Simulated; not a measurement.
# Au4Cl4, Hartree-Fock: a self-consistent calculation at fixed positions

Program: an electronic-structure code (development build), plane waves with its own PAW datasets. The cell is a known structure type with other elements put in, at an estimated volume. It was generated, and needn't be a real material.

## Input

Lengths are in Å, energies in eV and positions fractional. Keys for the starting density, mixing and convergence are left out.

```yaml
crystal:
  lattice:
    - [3.90723, 0.0, 0.0]
    - [0.0, 3.90723, 0.0]
    - [0.0, 0.0, 12.332476]
  atoms:
    - { symbol: Au, position: [0.0, 0.0, 0.0] }
    - { symbol: Au, position: [0.5, 0.0, 0.5] }
    - { symbol: Au, position: [0.5, 0.5, 0.0] }
    - { symbol: Au, position: [0.0, 0.5, 0.5] }
    - { symbol: Cl, position: [0.25, 0.25, 0.153] }
    - { symbol: Cl, position: [0.25, 0.25, 0.653] }
    - { symbol: Cl, position: [0.75, 0.75, 0.347] }
    - { symbol: Cl, position: [0.75, 0.75, 0.847] }
kpoints:
  mp_grid: { grid: [3, 3, 1], shift: [0, 0, 0] }
magnetization:
  spin_polarized: false
scf:
  occupations: { method: fermi_dirac }
hamiltonian:
  pseudopotentials: { kind: paw }
  xc: hf
basis:
  ecutwfc: 420
```

## Result

The hybrid ran on the mesh above. Its free energy and density were then corrected to a 5×5×2 mesh, by adding the change that a PBE run showed between the two meshes.

- Free energy: -56332.9208 eV per cell, -7041.6151 eV per atom (its zero depends on the PAW datasets)
- Valence electrons: 104
- k-points at the start of the run: 3
- Spin: not polarised

Electrons near each atom are the smooth valence density's integral over a sphere (radii in Å: Au 1.40, Cl 1.28). The spheres may overlap, only waves up to 11 Å⁻¹ are summed, and the values aren't ionic charges.

| Atom | Electrons |
|---|---|
| Au 1 | 18.03 |
| Au 2 | 18.03 |
| Au 3 | 18.03 |
| Au 4 | 18.03 |
| Cl 5 | 6.35 |
| Cl 6 | 6.35 |
| Cl 7 | 6.35 |
| Cl 8 | 6.35 |

Long-wave Fourier components of the smooth valence density, as its integral over the cell times exp(-iG·r), in electrons:

| h k l | d, Å | Re | Im |
|---|---|---|---|
| 0 0 2 | 6.166 | 58.5 | 0.00 |
| 0 1 2 | 3.300 | -14.7 | 0.00 |
| 0 1 -2 | 3.300 | 14.7 | 0.00 |
| 1 0 2 | 3.300 | -14.7 | 0.00 |
| 1 0 -2 | 3.300 | 14.7 | 0.00 |
| 0 0 4 | 3.083 | 37.2 | 0.00 |
| 1 1 0 | 2.763 | -12.0 | 0.00 |
| 1 -1 0 | 2.763 | 12.0 | 0.00 |
| 1 1 1 | 2.696 | 42.6 | 0.00 |
| 1 1 -1 | 2.696 | 42.6 | 0.00 |
| 1 -1 1 | 2.696 | 42.6 | 0.00 |
| 1 -1 -1 | 2.696 | 42.6 | 0.00 |
| 1 1 2 | 2.521 | 3.51 | 0.00 |
| 1 1 -2 | 2.521 | 3.51 | 0.00 |

This state isn't known to be the ground state.
